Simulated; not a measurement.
# F8Cu2K4, PBE: a self-consistent calculation at fixed positions

Program: an electronic-structure code (development build), plane waves with its own PAW datasets. The cell is strained, with displaced atoms. It was generated, and needn't be a real material.

## Input

Lengths are in Å, energies in eV and positions fractional. Keys for the starting density, mixing and convergence are left out.

```yaml
crystal:
  lattice:
    - [-6.051857, -0.058336, -0.009827]
    - [-0.058336, -6.074091, 0.024288]
    - [3.036526, 0.002976, 6.534667]
  atoms:
    - { symbol: F, position: [0.74475, 0.768887, 0.003522] }
    - { symbol: F, position: [0.220348, 0.246483, 0.001197] }
    - { symbol: F, position: [0.278804, 0.739178, 0.995459] }
    - { symbol: F, position: [0.747594, 0.270904, 0.004589] }
    - { symbol: Cu, position: [0.984695, 0.006797, 0.979694] }
    - { symbol: Cu, position: [0.49459, 0.489348, 0.992969] }
    - { symbol: F, position: [0.15609, 0.990564, 0.307686] }
    - { symbol: F, position: [0.343653, 0.484549, 0.698726] }
    - { symbol: F, position: [0.797358, 0.003758, 0.675971] }
    - { symbol: F, position: [0.637202, 0.517734, 0.293473] }
    - { symbol: K, position: [0.333416, 0.005614, 0.706256] }
    - { symbol: K, position: [0.165449, 0.490494, 0.299842] }
    - { symbol: K, position: [0.64877, 0.981822, 0.287922] }
    - { symbol: K, position: [0.840752, 0.491867, 0.719194] }
kpoints:
  mp_grid: { grid: [4, 3, 3], shift: [0.0, 0.5, 0.5] }
magnetization:
  spin_polarized: false
scf:
  occupations: { method: fermi_dirac }
  lower_state_search: "off"
hamiltonian:
  pseudopotentials: { kind: paw }
  xc: pbe
basis:
  ecutwfc: 420
```

## Result

- Free energy: -25877.4344 eV per cell, -1848.3882 eV per atom (its zero depends on the PAW datasets)
- Energy extrapolated to zero smearing: -25877.3179 eV per cell
- Valence electrons: 130
- k-points at the start of the run: 19
- Spin: not polarised

Electrons near each atom are the smooth valence density's integral over a sphere (radii in Å: F 0.96, Cu 1.40, K 1.40). The spheres may overlap, only waves up to 11 Å⁻¹ are summed, and the values aren't ionic charges.

| Atom | Electrons |
|---|---|
| F 1 | 6.66 |
| F 2 | 6.68 |
| F 3 | 6.67 |
| F 4 | 6.68 |
| Cu 5 | 18.37 |
| Cu 6 | 18.74 |
| F 7 | 6.65 |
| F 8 | 6.68 |
| F 9 | 6.67 |
| F 10 | 6.67 |
| K 11 | 7.82 |
| K 12 | 7.82 |
| K 13 | 7.83 |
| K 14 | 7.81 |

Long-wave Fourier components of the smooth valence density, as its integral over the cell times exp(-iG·r), in electrons:

| h k l | d, Å | Re | Im |
|---|---|---|---|
| 0 0 1 | 6.530 | 45.1 | 2.53 |
| 0 1 0 | 6.073 | -0.26 | -1.77 |
| 1 0 -1 | 5.497 | 0.51 | 0.50 |
| 1 0 0 | 5.483 | -3.07 | 1.04 |
| 0 1 1 | 4.465 | 0.64 | -0.81 |
| 0 1 -1 | 4.429 | -4.47 | -2.69 |
| 1 1 0 | 4.113 | 29.9 | 0.60 |
| 1 1 -1 | 4.104 | 31.7 | -2.96 |
| 1 -1 -1 | 4.047 | 29.0 | 2.80 |
| 1 -1 0 | 4.028 | 32.7 | 5.85 |
| 1 0 -2 | 3.539 | -1.14 | -2.52 |
| 1 0 1 | 3.528 | -0.75 | 2.65 |
| 0 0 2 | 3.265 | 15.9 | 4.32 |
| 1 1 1 | 3.074 | 26.3 | 0.55 |

This state isn't known to be the ground state.
